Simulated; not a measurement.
# Cr4In4Y3C3, a composed functional +U: a self-consistent calculation at fixed positions

Program: an electronic-structure code (development build), plane waves with its own PAW datasets. The cell is a known structure type with other elements put in, at an estimated volume. It was generated, and needn't be a real material.

## Input

Lengths are in Å, energies in eV and positions fractional. Keys for the starting density, mixing and convergence are left out.

```yaml
crystal:
  lattice:
    - [0.0, 4.092518, 0.0]
    - [4.092518, 0.0, 0.0]
    - [2.046259, 2.046259, -14.74377]
  atoms:
    - { symbol: Cr, position: [0.10105, 0.60105, 0.7979] }
    - { symbol: Cr, position: [0.60105, 0.10105, 0.7979] }
    - { symbol: Cr, position: [0.89895, 0.39895, 0.2021] }
    - { symbol: Cr, position: [0.39895, 0.89895, 0.2021] }
    - { symbol: In, position: [0.1471, 0.1471, 0.7058] }
    - { symbol: In, position: [0.8529, 0.8529, 0.2942] }
    - { symbol: In, position: [0.5578, 0.5578, 0.8844] }
    - { symbol: In, position: [0.4422, 0.4422, 0.1156] }
    - { symbol: "Y", position: [0.0, 0.0, 0.0] }
    - { symbol: C, position: [0.2037, 0.2037, 0.5926] }
    - { symbol: C, position: [0.7963, 0.7963, 0.4074] }
    - { symbol: C, position: [0.5, 0.5, 0.0] }
    - { symbol: "Y", position: [0.29935, 0.29935, 0.4013] }
    - { symbol: "Y", position: [0.70065, 0.70065, 0.5987] }
kpoints:
  mp_grid: { grid: [5, 5, 2], shift: [0.5, 0.5, 0.5] }
magnetization:
  spin_polarized: false
scf:
  occupations: { method: fermi_dirac }
  lower_state_search: "off"
hamiltonian:
  pseudopotentials: { kind: paw }
  xc: { exchange: slater, correlation: pbe }
  hubbard:
    projectors: all-electron-ortho-atomic
    sites: [{ species: Cr, l: d, u_eff: 6.61 }]
basis:
  ecutwfc: 420
```

## Result

- Free energy: -46567.8037 eV per cell, -3326.2717 eV per atom (its zero depends on the PAW datasets)
- Energy extrapolated to zero smearing: -46567.7069 eV per cell
- Valence electrons: 153
- k-points at the start of the run: 15
- Spin: not polarised

Electrons near each atom are the smooth valence density's integral over a sphere (radii in Å: Cr 1.40, In 1.40, Y 1.40, C 1.06). The spheres may overlap, only waves up to 11 Å⁻¹ are summed, and the values aren't ionic charges.

| Atom | Electrons |
|---|---|
| Cr 1 | 13.70 |
| Cr 2 | 13.70 |
| Cr 3 | 13.70 |
| Cr 4 | 13.70 |
| In 5 | 12.64 |
| In 6 | 12.64 |
| In 7 | 12.76 |
| In 8 | 12.76 |
| Y 9 | 8.74 |
| C 10 | 3.86 |
| C 11 | 3.86 |
| C 12 | 4.38 |
| Y 13 | 8.66 |
| Y 14 | 8.66 |

Eigenvalues of the Hubbard occupation matrices (for one spin):

- Cr 1 3d: 0.07 0.12 0.76 0.86 0.87
- Cr 2 3d: 0.07 0.12 0.76 0.86 0.87
- Cr 3 3d: 0.07 0.12 0.76 0.86 0.87
- Cr 4 3d: 0.07 0.12 0.76 0.86 0.87

Long-wave Fourier components of the smooth valence density, as its integral over the cell times exp(-iG·r), in electrons:

| h k l | d, Å | Re | Im |
|---|---|---|---|
| 0 0 1 | 14.744 | 19.0 | 0.00 |
| 0 0 2 | 7.372 | -37.9 | 0.00 |
| 0 0 3 | 4.915 | -17.1 | 0.00 |
| 0 1 0 | 4.054 | -5.04 | 0.00 |
| 0 1 1 | 4.054 | -5.04 | 0.00 |
| 1 0 0 | 4.054 | -5.04 | 0.00 |
| 1 0 1 | 4.054 | -5.04 | 0.00 |
| 0 1 2 | 3.778 | -15.4 | 0.00 |
| 0 1 -1 | 3.778 | -15.4 | 0.00 |
| 1 0 2 | 3.778 | -15.4 | 0.00 |
| 1 0 -1 | 3.778 | -15.4 | 0.00 |
| 0 0 4 | 3.686 | 1.42 | 0.00 |
| 0 1 3 | 3.362 | -0.65 | 0.00 |
| 0 1 -2 | 3.362 | -0.66 | 0.00 |

This state isn't known to be the ground state.
